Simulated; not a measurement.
# S4Nd2RbScAl2, PBE: a self-consistent calculation at fixed positions

Program: an electronic-structure code (development build), plane waves with its own PAW datasets. The cell is a stack of two films. It was generated, and needn't be a real material.

## Input

Lengths are in Å, energies in eV and positions fractional. Keys for the starting density, mixing and convergence are left out.

```yaml
crystal:
  lattice:
    - [3.836305, -0.000993, 0.020386]
    - [0.00201, -7.756414, 0.157676]
    - [0.043229, -0.16517, 8.236725]
  atoms:
    - { symbol: S, position: [0.71916, 0.248277, 0.413328] }
    - { symbol: S, position: [0.216329, 0.259415, 0.131671] }
    - { symbol: Nd, position: [0.214437, 0.523962, 0.393746] }
    - { symbol: Nd, position: [0.704283, 0.997722, 0.133332] }
    - { symbol: S, position: [0.237803, 0.898562, 0.395256] }
    - { symbol: S, position: [0.730776, 0.609375, 0.145028] }
    - { symbol: Rb, position: [0.742799, 0.340035, 0.833272] }
    - { symbol: Sc, position: [0.255942, 0.852544, 0.85] }
    - { symbol: Al, position: [0.265198, 0.084818, 0.666333] }
    - { symbol: Al, position: [0.791973, 0.684666, 0.678619] }
kpoints:
  mp_grid: { grid: [5, 3, 3], shift: [0.5, 0.5, 0.0] }
magnetization:
  spin_polarized: false
scf:
  occupations: { method: gaussian, width: 0.1433 }
  lower_state_search: "off"
hamiltonian:
  pseudopotentials: { kind: paw }
  xc: pbe
basis:
  ecutwfc: 420
```

## Result

- Free energy: -24749.3149 eV per cell, -2474.9315 eV per atom (its zero depends on the PAW datasets)
- Energy extrapolated to zero smearing: -24749.0590 eV per cell
- Valence electrons: 78
- k-points at the start of the run: 23
- Spin: not polarised

Electrons near each atom are the smooth valence density's integral over a sphere (radii in Å: S 1.32, Nd 1.40, Rb 1.40, Sc 1.40, Al 1.40). The spheres may overlap, only waves up to 11 Å⁻¹ are summed, and the values aren't ionic charges.

| Atom | Electrons |
|---|---|
| S 1 | 5.20 |
| S 2 | 5.28 |
| Nd 3 | 11.48 |
| Nd 4 | 11.54 |
| S 5 | 5.21 |
| S 6 | 5.22 |
| Rb 7 | 7.55 |
| Sc 8 | 9.69 |
| Al 9 | 1.93 |
| Al 10 | 1.92 |

Long-wave Fourier components of the smooth valence density, as its integral over the cell times exp(-iG·r), in electrons:

| h k l | d, Å | Re | Im |
|---|---|---|---|
| 0 0 1 | 8.231 | 4.20 | -12.1 |
| 0 1 0 | 7.752 | 2.90 | 0.22 |
| 0 1 1 | 5.761 | 8.69 | 1.61 |
| 0 1 -1 | 5.533 | 13.2 | -1.05 |
| 0 0 2 | 4.116 | -4.15 | 9.74 |
| 0 2 0 | 3.876 | 6.44 | 8.40 |
| 1 0 0 | 3.836 | -0.97 | -2.21 |
| 0 1 2 | 3.697 | -4.52 | -10.1 |
| 0 1 -2 | 3.576 | 1.14 | 7.23 |
| 0 2 1 | 3.562 | -12.6 | -6.33 |
| 1 0 1 | 3.491 | -0.44 | 9.12 |
| 1 0 -1 | 3.463 | -4.68 | 8.47 |
| 0 2 -1 | 3.453 | 7.26 | 15.1 |
| 1 1 0 | 3.438 | 5.90 | 2.21 |

This state isn't known to be the ground state.
